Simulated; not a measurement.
# Cu4Gd2, PBE: a self-consistent calculation at fixed positions

Program: an electronic-structure code (development build), plane waves with its own PAW datasets. The cell is a known structure type with other elements put in, at an estimated volume. It was generated, and needn't be a real material.

## Input

Lengths are in Å, energies in eV and positions fractional. Keys for the starting density, mixing and convergence are left out.

```yaml
crystal:
  lattice:
    - [0.0, 3.78088585, 3.78088585]
    - [3.78088585, 0.0, 3.78088585]
    - [3.78088585, 3.78088585, 0.0]
  atoms:
    - { symbol: Cu, position: [0.625, 0.625, 0.625], spin: 1.0 }
    - { symbol: Cu, position: [0.125, 0.625, 0.625], spin: -1.0 }
    - { symbol: Cu, position: [0.625, 0.625, 0.125], spin: 1.0 }
    - { symbol: Cu, position: [0.625, 0.125, 0.625], spin: -1.0 }
    - { symbol: Gd, position: [0.0, 0.0, 0.0], spin: 7.0 }
    - { symbol: Gd, position: [0.25, 0.25, 0.25], spin: -7.0 }
kpoints:
  mp_grid: { grid: [4, 4, 4], shift: [0.0, 0.0, 0.0] }
magnetization:
  spin_polarized: true
scf:
  occupations: { method: fermi_dirac }
hamiltonian:
  pseudopotentials: { kind: paw }
  xc: pbe
basis:
  ecutwfc: 420
```

## Result

- Free energy: -45166.0393 eV per cell, -7527.6732 eV per atom (its zero depends on the PAW datasets)
- Energy extrapolated to zero smearing: -45165.9387 eV per cell
- Valence electrons: 112
- k-points at the start of the run: 18
- Spin: collinear
- Total spin moment of the cell: about 0.0 μB

Electrons near each atom are the smooth valence density's integral over a sphere (radii in Å: Cu 1.40, Gd 1.40). The spheres may overlap, only waves up to 11 Å⁻¹ are summed, and the values aren't ionic charges. The spin moments are the program's own, from other spheres that don't overlap.

| Atom | Electrons | Spin moment, μB |
|---|---|---|
| Cu 1 | 18.52 | 0.00 |
| Cu 2 | 18.52 | 0.00 |
| Cu 3 | 18.52 | 0.00 |
| Cu 4 | 18.52 | 0.00 |
| Gd 5 | 15.95 | 6.97 |
| Gd 6 | 15.95 | -6.97 |

Long-wave Fourier components of the smooth valence density, as its integral over the cell times exp(-iG·r), in electrons:

| h k l | d, Å | Re | Im |
|---|---|---|---|
| 0 0 1 | 4.366 | -10.1 | 10.1 |
| 0 1 0 | 4.366 | -10.1 | 10.1 |
| 1 0 0 | 4.366 | -10.1 | 10.1 |
| 1 1 1 | 4.366 | -10.1 | -10.1 |
| 0 1 -1 | 2.674 | 18.6 | 0.00 |
| 1 0 -1 | 2.674 | 18.6 | 0.00 |
| 1 1 2 | 2.674 | 18.6 | 0.00 |
| 1 2 1 | 2.674 | 18.6 | 0.00 |
| 1 -1 0 | 2.674 | 18.6 | 0.00 |
| 2 1 1 | 2.674 | 18.6 | 0.00 |
| 0 1 2 | 2.280 | 25.5 | 25.5 |
| 0 2 1 | 2.280 | 25.5 | 25.5 |
| 1 0 2 | 2.280 | 25.5 | 25.5 |
| 1 1 -1 | 2.280 | 25.5 | -25.5 |

This state isn't known to be the ground state.
